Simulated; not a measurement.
# Zn2Fe4O8, PBE: a self-consistent calculation at fixed positions

Program: an electronic-structure code (development build), plane waves with its own PAW datasets. The cell is strained, with displaced atoms. It was generated, and needn't be a real material.

## Input

Lengths are in Å, energies in eV and positions fractional. Keys for the starting density, mixing and convergence are left out.

```yaml
crystal:
  lattice:
    - [0.008596, 4.105915, 4.105234]
    - [4.115438, -0.007905, 4.121735]
    - [4.103985, 4.110962, 0.003549]
  atoms:
    - { symbol: Zn, position: [0.991997, 0.008882, 0.005338] }
    - { symbol: Zn, position: [0.248925, 0.252442, 0.252817] }
    - { symbol: Fe, position: [0.620796, 0.631727, 0.626765] }
    - { symbol: Fe, position: [0.132149, 0.623702, 0.619757] }
    - { symbol: Fe, position: [0.627476, 0.619337, 0.131114] }
    - { symbol: Fe, position: [0.625751, 0.120184, 0.627666] }
    - { symbol: O, position: [0.373132, 0.384014, 0.372434] }
    - { symbol: O, position: [0.391548, 0.872014, 0.874207] }
    - { symbol: O, position: [0.376774, 0.389255, 0.852449] }
    - { symbol: O, position: [0.87715, 0.388391, 0.861888] }
    - { symbol: O, position: [0.8615, 0.380042, 0.377764] }
    - { symbol: O, position: [0.863569, 0.871184, 0.873292] }
    - { symbol: O, position: [0.378, 0.851945, 0.388972] }
    - { symbol: O, position: [0.870891, 0.875699, 0.392424] }
kpoints:
  mp_grid: { grid: [4, 4, 4], shift: [0.5, 0.5, 0.0] }
magnetization:
  spin_polarized: false
scf:
  occupations: { method: fermi_dirac }
  lower_state_search: "off"
hamiltonian:
  pseudopotentials: { kind: paw }
  xc: pbe
basis:
  ecutwfc: 420
```

## Result

- Free energy: -29095.2511 eV per cell, -2078.2322 eV per atom (its zero depends on the PAW datasets)
- Energy extrapolated to zero smearing: -29094.9006 eV per cell
- Valence electrons: 136
- k-points at the start of the run: 32
- Spin: not polarised

Electrons near each atom are the smooth valence density's integral over a sphere (radii in Å: Zn 1.40, Fe 1.40, O 0.95). The spheres may overlap, only waves up to 11 Å⁻¹ are summed, and the values aren't ionic charges.

| Atom | Electrons |
|---|---|
| Zn 1 | 12.56 |
| Zn 2 | 12.59 |
| Fe 3 | 16.19 |
| Fe 4 | 16.31 |
| Fe 5 | 16.19 |
| Fe 6 | 16.20 |
| O 7 | 5.71 |
| O 8 | 5.68 |
| O 9 | 5.68 |
| O 10 | 5.70 |
| O 11 | 5.69 |
| O 12 | 5.67 |
| O 13 | 5.69 |
| O 14 | 5.71 |

Long-wave Fourier components of the smooth valence density, as the integral over the cell of the density times exp(-iG·r), in electrons:

| h k l | d, Å | Re | Im |
|---|---|---|---|
| 0 1 0 | 4.759 | -10.8 | 10.6 |
| 1 1 1 | 4.747 | -10.5 | -11.4 |
| 0 0 1 | 4.742 | -11.5 | 10.1 |
| 1 0 0 | 4.734 | -10.7 | 10.3 |
| 1 0 1 | 4.112 | 0.48 | 0.28 |
| 1 1 0 | 4.112 | 0.33 | 0.05 |
| 0 1 1 | 4.105 | -0.20 | -0.47 |
| 1 2 1 | 2.912 | 16.6 | -1.98 |
| 0 1 -1 | 2.912 | 16.8 | -2.15 |
| 1 -1 0 | 2.906 | 16.5 | 3.66 |
| 1 1 2 | 2.904 | 16.6 | -0.23 |
| 2 1 1 | 2.903 | 16.6 | -0.47 |
| 1 0 -1 | 2.898 | 16.5 | 2.29 |
| 1 2 0 | 2.485 | 21.1 | 21.8 |

This state isn't known to be the ground state. Spin polarisation was switched off, and a magnetic state may lie much lower.
